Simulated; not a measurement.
# Na2B2F8, a composed functional: a self-consistent calculation at fixed positions

Program: an electronic-structure code (development build), plane waves with its own PAW datasets. The cell is strained, with displaced atoms. It was generated, and needn't be a real material.

## Input

Lengths are in Å, energies in eV and positions fractional. Keys for the starting density, mixing and convergence are left out.

```yaml
crystal:
  lattice:
    - [3.428853, 3.17093, 0.015219]
    - [3.421206, -3.162581, -0.006714]
    - [-0.008449, -0.023788, -6.732711]
  atoms:
    - { symbol: Na, position: [0.655643, 0.351146, 0.754825] }
    - { symbol: Na, position: [0.322024, 0.649559, 0.250579] }
    - { symbol: B, position: [0.178477, 0.846798, 0.755839] }
    - { symbol: B, position: [0.830338, 0.172437, 0.251337] }
    - { symbol: F, position: [0.261216, 0.713879, 0.914365] }
    - { symbol: F, position: [0.728277, 0.271091, 0.433709] }
    - { symbol: F, position: [0.720937, 0.292839, 0.085312] }
    - { symbol: F, position: [0.303373, 0.708546, 0.573248] }
    - { symbol: F, position: [0.193855, 0.097556, 0.761599] }
    - { symbol: F, position: [0.784997, 0.840658, 0.263738] }
    - { symbol: F, position: [0.146364, 0.168241, 0.262996] }
    - { symbol: F, position: [0.877275, 0.78467, 0.74403] }
kpoints:
  mp_grid: { grid: [4, 4, 3], shift: [0.0, 0.5, 0.5] }
magnetization:
  spin_polarized: false
scf:
  occupations: { method: fermi_dirac, width: 0.0569 }
  lower_state_search: "off"
hamiltonian:
  pseudopotentials: { kind: paw }
  xc:
    exchange: { pbe: { weight: 1.0, kappa: 0.682, mu: 0.2438 } }
    correlation: pbe
basis:
  ecutwfc: 420
```

## Result

- Free energy: -9778.2963 eV per cell, -814.8580 eV per atom (its zero depends on the PAW datasets)
- Energy extrapolated to zero smearing: -9778.2963 eV per cell
- Valence electrons: 80
- k-points at the start of the run: 24
- Spin: not polarised

Electrons near each atom are the smooth valence density's integral over a sphere (radii in Å: Na 1.40, B 1.15, F 0.96). The spheres may overlap, only waves up to 11 Å⁻¹ are summed, and the values aren't ionic charges.

| Atom | Electrons |
|---|---|
| Na 1 | 8.28 |
| Na 2 | 8.30 |
| B 3 | 7.68 |
| B 4 | 5.58 |
| F 5 | 6.95 |
| F 6 | 6.84 |
| F 7 | 6.87 |
| F 8 | 6.80 |
| F 9 | 7.02 |
| F 10 | 6.74 |
| F 11 | 6.79 |
| F 12 | 6.83 |

Long-wave Fourier components of the smooth valence density, as its integral over the cell times exp(-iG·r), in electrons:

| h k l | d, Å | Re | Im |
|---|---|---|---|
| 0 0 1 | 6.733 | -1.34 | 0.28 |
| 1 0 0 | 4.656 | 1.59 | -0.75 |
| 0 1 0 | 4.645 | 0.45 | 2.44 |
| 1 0 -1 | 3.842 | -3.04 | -1.30 |
| 0 1 1 | 3.829 | -5.28 | -0.47 |
| 1 0 1 | 3.817 | 4.48 | -0.65 |
| 0 1 -1 | 3.817 | 3.85 | -0.21 |
| 1 1 0 | 3.425 | 28.5 | -1.15 |
| 0 0 2 | 3.366 | -26.3 | 2.61 |
| 1 -1 0 | 3.167 | -6.91 | -3.18 |
| 1 1 -1 | 3.056 | -0.46 | -1.91 |
| 1 1 1 | 3.050 | 0.74 | 2.24 |
| 1 -1 -1 | 2.873 | -18.9 | -2.07 |
| 1 -1 1 | 2.858 | 17.7 | -3.21 |

This state isn't known to be the ground state.
